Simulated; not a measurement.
# SrAs2Cu4, PBE: a self-consistent calculation at fixed positions

Program: an electronic-structure code (development build), plane waves with its own PAW datasets. The cell is strained, with displaced atoms. It was generated, and needn't be a real material.

## Input

Lengths are in Å, energies in eV and positions fractional. Keys for the starting density, mixing and convergence are left out.

```yaml
crystal:
  lattice:
    - [2.037234, 3.51139, 0.003926]
    - [-2.033782, 3.509397, 0.005405]
    - [-0.003901, -2.330243, 7.512797]
  atoms:
    - { symbol: Sr, position: [0.018531, 0.992981, 0.006326] }
    - { symbol: As, position: [0.292158, 0.271682, 0.757787] }
    - { symbol: As, position: [0.803747, 0.734987, 0.272685] }
    - { symbol: Cu, position: [0.206034, 0.068018, 0.436541] }
    - { symbol: Cu, position: [0.777653, 0.892327, 0.54474] }
    - { symbol: Cu, position: [0.510335, 0.464974, 0.315161] }
    - { symbol: Cu, position: [0.609285, 0.529749, 0.714042] }
kpoints:
  mp_grid: { grid: [5, 5, 3], shift: [0.5, 0.0, 0.5] }
magnetization:
  spin_polarized: false
scf:
  occupations: { method: methfessel_paxton, width: 0.1174 }
  lower_state_search: "off"
hamiltonian:
  pseudopotentials: { kind: paw }
  xc: pbe
basis:
  ecutwfc: 420
```

## Result

- Free energy: -39757.0565 eV per cell, -5679.5795 eV per atom (its zero depends on the PAW datasets)
- Energy extrapolated to zero smearing: -39757.0569 eV per cell
- Valence electrons: 116
- k-points at the start of the run: 38
- Spin: not polarised

Electrons near each atom are the smooth valence density's integral over a sphere (radii in Å: Sr 1.40, As 1.40, Cu 1.40). The spheres may overlap, only waves up to 11 Å⁻¹ are summed, and the values aren't ionic charges.

| Atom | Electrons |
|---|---|
| Sr 1 | 8.22 |
| As 2 | 14.56 |
| As 3 | 14.86 |
| Cu 4 | 19.21 |
| Cu 5 | 19.32 |
| Cu 6 | 19.16 |
| Cu 7 | 18.98 |

Long-wave Fourier components of the smooth valence density, as its integral over the cell times exp(-iG·r), in electrons:

| h k l | d, Å | Re | Im |
|---|---|---|---|
| 0 0 1 | 7.516 | -38.0 | -1.17 |
| 0 0 2 | 3.758 | -17.2 | 11.5 |
| 1 0 0 | 3.481 | -14.4 | 10.3 |
| 0 1 0 | 3.479 | -1.24 | 3.08 |
| 1 1 -1 | 3.467 | 5.09 | 7.49 |
| 1 0 -1 | 3.362 | 4.81 | -1.02 |
| 0 1 -1 | 3.358 | -20.1 | -0.76 |
| 1 1 0 | 3.354 | 0.05 | -4.65 |
| 1 0 1 | 2.989 | 7.78 | -10.3 |
| 0 1 1 | 2.989 | -0.05 | -7.80 |
| 1 1 -2 | 2.976 | -12.0 | -1.89 |
| 1 0 -2 | 2.775 | 9.01 | -2.58 |
| 1 1 1 | 2.774 | 8.14 | -2.64 |
| 0 1 -2 | 2.772 | 35.8 | 4.97 |

This state isn't known to be the ground state.
